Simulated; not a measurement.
# Y2Os4Si4, r2SCAN: a self-consistent calculation at fixed positions

Program: an electronic-structure code (development build), plane waves with its own PAW datasets. The cell is strained, with displaced atoms. It was generated, and needn't be a real material.

## Input

Lengths are in Å, energies in eV and positions fractional. Keys for the starting density, mixing and convergence are left out.

```yaml
crystal:
  lattice:
    - [-2.053776, 6.499882, 4.865784]
    - [4.196972, 0.032318, -0.003215]
    - [2.118412, 2.223545, -4.911068]
  atoms:
    - { symbol: "Y", position: [0.98477, 0.909565, 0.001191] }
    - { symbol: "Y", position: [0.517861, 0.955341, 0.511352] }
    - { symbol: Os, position: [0.353868, 0.297597, 0.886523] }
    - { symbol: Os, position: [0.851708, 0.301146, 0.346968] }
    - { symbol: Os, position: [0.098924, 0.738021, 0.631706] }
    - { symbol: Os, position: [0.649746, 0.842695, 0.106028] }
    - { symbol: Si, position: [0.206385, 0.345078, 0.492664] }
    - { symbol: Si, position: [0.694491, 0.454462, 0.993882] }
    - { symbol: Si, position: [0.319606, 0.626537, 0.074318] }
    - { symbol: Si, position: [0.823678, 0.557798, 0.566896] }
kpoints:
  mp_grid: { grid: [3, 5, 4], shift: [0.5, 0.0, 0.5] }
magnetization:
  spin_polarized: false
scf:
  occupations: { method: fermi_dirac }
  lower_state_search: "off"
hamiltonian:
  pseudopotentials: { kind: paw }
  xc: r2scan
basis:
  ecutwfc: 500
```

## Result

- Free energy: -55867.6242 eV per cell, -5586.7624 eV per atom (its zero depends on the PAW datasets)
- Energy extrapolated to zero smearing: -55867.5438 eV per cell
- Valence electrons: 102
- k-points at the start of the run: 30
- Spin: not polarised

Electrons near each atom are the smooth valence density's integral over a sphere (radii in Å: Y 1.40, Os 1.40, Si 1.40). The spheres may overlap, only waves up to 11 Å⁻¹ are summed, and the values aren't ionic charges.

| Atom | Electrons |
|---|---|
| Y 1 | 8.91 |
| Y 2 | 8.77 |
| Os 3 | 15.17 |
| Os 4 | 15.54 |
| Os 5 | 15.09 |
| Os 6 | 15.23 |
| Si 7 | 3.90 |
| Si 8 | 4.95 |
| Si 9 | 3.87 |
| Si 10 | 4.49 |

Long-wave Fourier components of the smooth valence density, as its integral over the cell times exp(-iG·r), in electrons:

| h k l | d, Å | Re | Im |
|---|---|---|---|
| 1 0 0 | 7.937 | 3.02 | 5.36 |
| 0 0 1 | 5.254 | 3.92 | -0.24 |
| 1 0 -1 | 4.898 | -36.1 | -1.04 |
| 1 0 1 | 4.000 | 12.6 | 1.09 |
| 2 0 0 | 3.969 | 1.56 | 0.85 |
| 1 -1 -1 | 3.860 | 13.1 | -4.15 |
| 0 1 0 | 3.856 | 4.54 | 4.65 |
| 0 1 1 | 3.739 | -0.12 | -2.29 |
| 1 -1 0 | 3.694 | -3.06 | 0.40 |
| 2 0 -1 | 3.560 | -8.10 | -2.74 |
| 1 1 0 | 3.279 | -6.24 | 9.46 |
| 2 -1 -1 | 3.254 | -1.53 | 1.06 |
| 1 1 1 | 3.047 | -21.7 | 8.55 |
| 2 -1 0 | 3.001 | -19.4 | -20.4 |

This state isn't known to be the ground state.
